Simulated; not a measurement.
# S4C4Pb2N4, a composed functional: a self-consistent calculation at fixed positions

Program: an electronic-structure code (development build), plane waves with its own PAW datasets. The cell is disordered. It was generated, and needn't be a real material.

## Input

Lengths are in Å, energies in eV and positions fractional. Keys for the starting density, mixing and convergence are left out.

```yaml
crystal:
  lattice:
    - [6.551648, -0.279752, -0.239971]
    - [-0.112115, 6.26734, -0.133827]
    - [-0.435941, 2.002489, 6.850992]
  atoms:
    - { symbol: S, position: [0.561483, 0.390049, 0.672682] }
    - { symbol: S, position: [0.744192, 0.195144, 0.054761] }
    - { symbol: S, position: [0.379784, 0.764401, 0.399674] }
    - { symbol: S, position: [0.88064, 0.893399, 0.833074] }
    - { symbol: C, position: [0.21361, 0.121183, 0.433328] }
    - { symbol: C, position: [0.349182, 0.447749, 0.217664] }
    - { symbol: C, position: [0.661968, 0.609166, 0.083436] }
    - { symbol: C, position: [0.127905, 0.03658, 0.10285] }
    - { symbol: Pb, position: [0.869676, 0.784066, 0.407355] }
    - { symbol: Pb, position: [0.141108, 0.477801, 0.825086] }
    - { symbol: "N", position: [0.355359, 0.817906, 0.99692] }
    - { symbol: "N", position: [0.985471, 0.450108, 0.222654] }
    - { symbol: "N", position: [0.927409, 0.246157, 0.547412] }
    - { symbol: "N", position: [0.596786, 0.097819, 0.480905] }
kpoints:
  mp_grid: { grid: [3, 3, 3], shift: [0.5, 0.5, 0.0] }
magnetization:
  spin_polarized: false
scf:
  occupations: { method: fermi_dirac }
  lower_state_search: "off"
hamiltonian:
  pseudopotentials: { kind: paw }
  xc: { exchange: r2scan, correlation: pbesol }
basis:
  ecutwfc: 500
```

## Result

- Free energy: -30011.8348 eV per cell, -2143.7025 eV per atom (its zero depends on the PAW datasets)
- Energy extrapolated to zero smearing: -30011.6558 eV per cell
- Valence electrons: 88
- k-points at the start of the run: 14
- Spin: not polarised

Electrons near each atom are the smooth valence density's integral over a sphere (radii in Å: S 1.32, C 1.06, Pb 1.40, N 1.02). The spheres may overlap, only waves up to 11 Å⁻¹ are summed, and the values aren't ionic charges.

| Atom | Electrons |
|---|---|
| S 1 | 4.85 |
| S 2 | 4.83 |
| S 3 | 4.87 |
| S 4 | 4.87 |
| C 5 | 2.88 |
| C 6 | 2.90 |
| C 7 | 2.89 |
| C 8 | 2.93 |
| Pb 9 | 11.70 |
| Pb 10 | 11.69 |
| N 11 | 4.15 |
| N 12 | 4.17 |
| N 13 | 4.15 |
| N 14 | 4.12 |

Long-wave Fourier components of the smooth valence density, as the integral over the cell of the density times exp(-iG·r), in electrons:

| h k l | d, Å | Re | Im |
|---|---|---|---|
| 0 0 1 | 6.872 | -3.90 | -4.11 |
| 1 0 0 | 6.520 | 12.1 | 2.02 |
| 0 1 0 | 6.050 | -5.45 | 3.35 |
| 0 1 1 | 5.258 | -0.48 | -7.47 |
| 1 0 -1 | 4.974 | -3.56 | -9.17 |
| 1 0 1 | 4.519 | 3.52 | -6.39 |
| 1 -1 0 | 4.510 | -1.23 | 7.18 |
| 1 1 0 | 4.364 | -3.29 | 8.16 |
| 1 -1 -1 | 4.313 | 0.34 | 9.51 |
| 0 1 -1 | 4.055 | -12.2 | 5.13 |
| 1 1 1 | 3.903 | -3.46 | -3.03 |
| 1 1 -1 | 3.498 | 10.8 | -5.27 |
| 0 0 2 | 3.436 | 6.24 | 9.70 |
| 1 -1 1 | 3.392 | -10.5 | 1.81 |

This state isn't known to be the ground state.
